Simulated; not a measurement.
# Bi2GdCuO4, PBE +U: a self-consistent calculation at fixed positions

Program: an electronic-structure code (development build), plane waves with its own PAW datasets. The cell is a known structure type with other elements put in, at an estimated volume. It was generated, and needn't be a real material.

## Input

Lengths are in Å, energies in eV and positions fractional. Keys for the starting density, mixing and convergence are left out.

```yaml
crystal:
  lattice:
    - [3.64044373, 0.0, 0.0]
    - [0.0, 3.64044373, 0.0]
    - [0.0, 0.0, 8.87127237]
  atoms:
    - { symbol: Bi, position: [0.5, 0.5, 0.7392] }
    - { symbol: Bi, position: [0.5, 0.5, 0.2608] }
    - { symbol: Gd, position: [0.0, 0.0, 0.0] }
    - { symbol: Cu, position: [0.0, 0.0, 0.5] }
    - { symbol: O, position: [0.5, 0.0, 0.854] }
    - { symbol: O, position: [0.0, 0.5, 0.854] }
    - { symbol: O, position: [0.5, 0.0, 0.146] }
    - { symbol: O, position: [0.0, 0.5, 0.146] }
kpoints:
  mp_grid: { grid: [5, 5, 2], shift: [0.0, 0.0, 0.0] }
magnetization:
  spin_polarized: true
scf:
  occupations: { method: fermi_dirac }
hamiltonian:
  pseudopotentials: { kind: paw }
  xc: pbe
  hubbard:
    projectors: all-electron-ortho-atomic
    sites:
      - { species: Cu, l: d, u_eff: 2.25 }
      - { species: Gd, l: f, u_eff: 2.59 }
      - { species: O, l: p, u_eff: 0.0 }
    v: [{ species: [Cu, O], l: [d, p], v: 1.33, r_cut: 4.356 }]
basis:
  ecutwfc: 420
```

## Result

- Free energy: -43019.0850 eV per cell, -5377.3856 eV per atom (its zero depends on the PAW datasets)
- Energy extrapolated to zero smearing: -43019.0833 eV per cell
- Valence electrons: 91
- k-points at the start of the run: 26 (the crystal's symmetry wasn't imposed)
- Spin: collinear
- Total spin moment of the cell: about 7.0 μB

Electrons near each atom are the smooth valence density's integral over a sphere (radii in Å: Bi 1.40, Gd 1.40, Cu 1.40, O 0.95). The spheres may overlap, only waves up to 11 Å⁻¹ are summed, and the values aren't ionic charges. The spin moments are the program's own, from other spheres that don't overlap.

| Atom | Electrons | Spin moment, μB |
|---|---|---|
| Bi 1 | 13.13 | 0.00 |
| Bi 2 | 13.13 | 0.00 |
| Gd 3 | 16.25 | 6.77 |
| Cu 4 | 18.19 | 0.00 |
| O 5 | 5.88 | 0.00 |
| O 6 | 5.88 | 0.00 |
| O 7 | 5.88 | 0.00 |
| O 8 | 5.88 | 0.00 |

Long-wave Fourier components of the smooth valence density, as its integral over the cell times exp(-iG·r), in electrons:

| h k l | d, Å | Re | Im |
|---|---|---|---|
| 0 0 1 | 8.871 | 10.5 | 0.00 |
| 0 0 2 | 4.436 | 3.57 | 0.00 |
| 0 1 0 | 3.640 | 9.25 | 0.00 |
| 1 0 0 | 3.640 | 9.25 | 0.00 |
| 0 1 1 | 3.368 | -2.44 | 0.00 |
| 0 1 -1 | 3.368 | -2.44 | 0.00 |
| 1 0 1 | 3.368 | -2.44 | 0.00 |
| 1 0 -1 | 3.368 | -2.44 | 0.00 |
| 0 0 3 | 2.957 | -17.6 | 0.00 |
| 0 1 2 | 2.814 | 38.7 | 0.00 |
| 0 1 -2 | 2.814 | 38.7 | 0.00 |
| 1 0 2 | 2.814 | 38.7 | 0.00 |
| 1 0 -2 | 2.814 | 38.7 | 0.00 |
| 1 1 0 | 2.574 | 19.4 | 0.00 |

This state isn't known to be the ground state.
